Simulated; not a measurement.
# Ta2K4S8Ag2, LDA: a self-consistent calculation at fixed positions

Program: an electronic-structure code (development build), plane waves with its own PAW datasets. The cell is a slab in vacuum. It was generated, and needn't be a real material.

## Input

Lengths are in Å, energies in eV and positions fractional. Keys for the starting density, mixing and convergence are left out.

```yaml
crystal:
  lattice:
    - [5.825373, 0.0, 0.0]
    - [-2.936022, 6.512351, 0.0]
    - [0.0, 0.0, 23.994339]
  atoms:
    - { symbol: Ta, position: [0.004529, 0.263976, 0.118133] }
    - { symbol: Ta, position: [0.532934, 0.826182, 0.355337] }
    - { symbol: K, position: [0.005645, 0.283531, 0.287055] }
    - { symbol: K, position: [0.522528, 0.338321, 0.420747] }
    - { symbol: K, position: [0.511162, 0.787947, 0.183774] }
    - { symbol: K, position: [0.019217, 0.772173, 0.051869] }
    - { symbol: S, position: [0.409133, 0.021483, 0.298854] }
    - { symbol: S, position: [0.608733, 0.593416, 0.298491] }
    - { symbol: S, position: [0.198186, 0.618523, 0.4126] }
    - { symbol: S, position: [0.844386, 0.034796, 0.410639] }
    - { symbol: S, position: [0.116117, 0.084063, 0.174072] }
    - { symbol: S, position: [0.911756, 0.504435, 0.170818] }
    - { symbol: S, position: [0.327902, 0.473058, 0.062973] }
    - { symbol: S, position: [0.694411, 0.041318, 0.063638] }
    - { symbol: Ag, position: [0.502411, 0.279905, 0.121018] }
    - { symbol: Ag, position: [0.020887, 0.809033, 0.354616] }
kpoints:
  mp_grid: { grid: [4, 3, 1], shift: [0.0, 0.5, 0.0] }
magnetization:
  spin_polarized: false
scf:
  occupations: { method: fermi_dirac }
  lower_state_search: "off"
hamiltonian:
  pseudopotentials: { kind: paw }
  xc: lda
basis:
  ecutwfc: 420
```

## Result

- Free energy: -47237.5535 eV per cell, -2952.3471 eV per atom (its zero depends on the PAW datasets)
- Energy extrapolated to zero smearing: -47237.5535 eV per cell
- Valence electrons: 148
- k-points at the start of the run: 7
- Spin: not polarised

Electrons near each atom are the smooth valence density's integral over a sphere (radii in Å: Ta 1.40, K 1.40, S 1.32, Ag 1.40). The spheres may overlap, only waves up to 11 Å⁻¹ are summed, and the values aren't ionic charges.

| Atom | Electrons |
|---|---|
| Ta 1 | 11.72 |
| Ta 2 | 11.56 |
| K 3 | 7.81 |
| K 4 | 7.79 |
| K 5 | 7.81 |
| K 6 | 7.79 |
| S 7 | 5.40 |
| S 8 | 5.32 |
| S 9 | 5.35 |
| S 10 | 5.38 |
| S 11 | 5.56 |
| S 12 | 5.32 |
| S 13 | 5.39 |
| S 14 | 5.36 |
| Ag 15 | 18.18 |
| Ag 16 | 18.16 |

Long-wave Fourier components of the smooth valence density, as the integral over the cell of the density times exp(-iG·r), in electrons:

| h k l | d, Å | Re | Im |
|---|---|---|---|
| 0 0 1 | 23.994 | 8.71 | -103 |
| 0 0 2 | 11.997 | -10.4 | -2.24 |
| 0 0 3 | 7.998 | 12.6 | -53.4 |
| 0 1 0 | 6.512 | 5.59 | -1.14 |
| 0 1 1 | 6.285 | -5.66 | -29.7 |
| 0 1 -1 | 6.285 | -6.61 | -19.0 |
| 0 0 4 | 5.999 | -55.4 | -18.0 |
| 0 1 2 | 5.723 | -43.3 | 6.30 |
| 0 1 -2 | 5.723 | 35.3 | -15.7 |
| 1 -1 0 | 5.325 | 3.46 | -4.45 |
| 1 0 0 | 5.311 | 0.32 | -0.22 |
| 1 -1 1 | 5.198 | -1.01 | -1.64 |
| 1 -1 -1 | 5.198 | 2.01 | 2.54 |
| 1 0 1 | 5.185 | -1.44 | -1.03 |

This state isn't known to be the ground state.
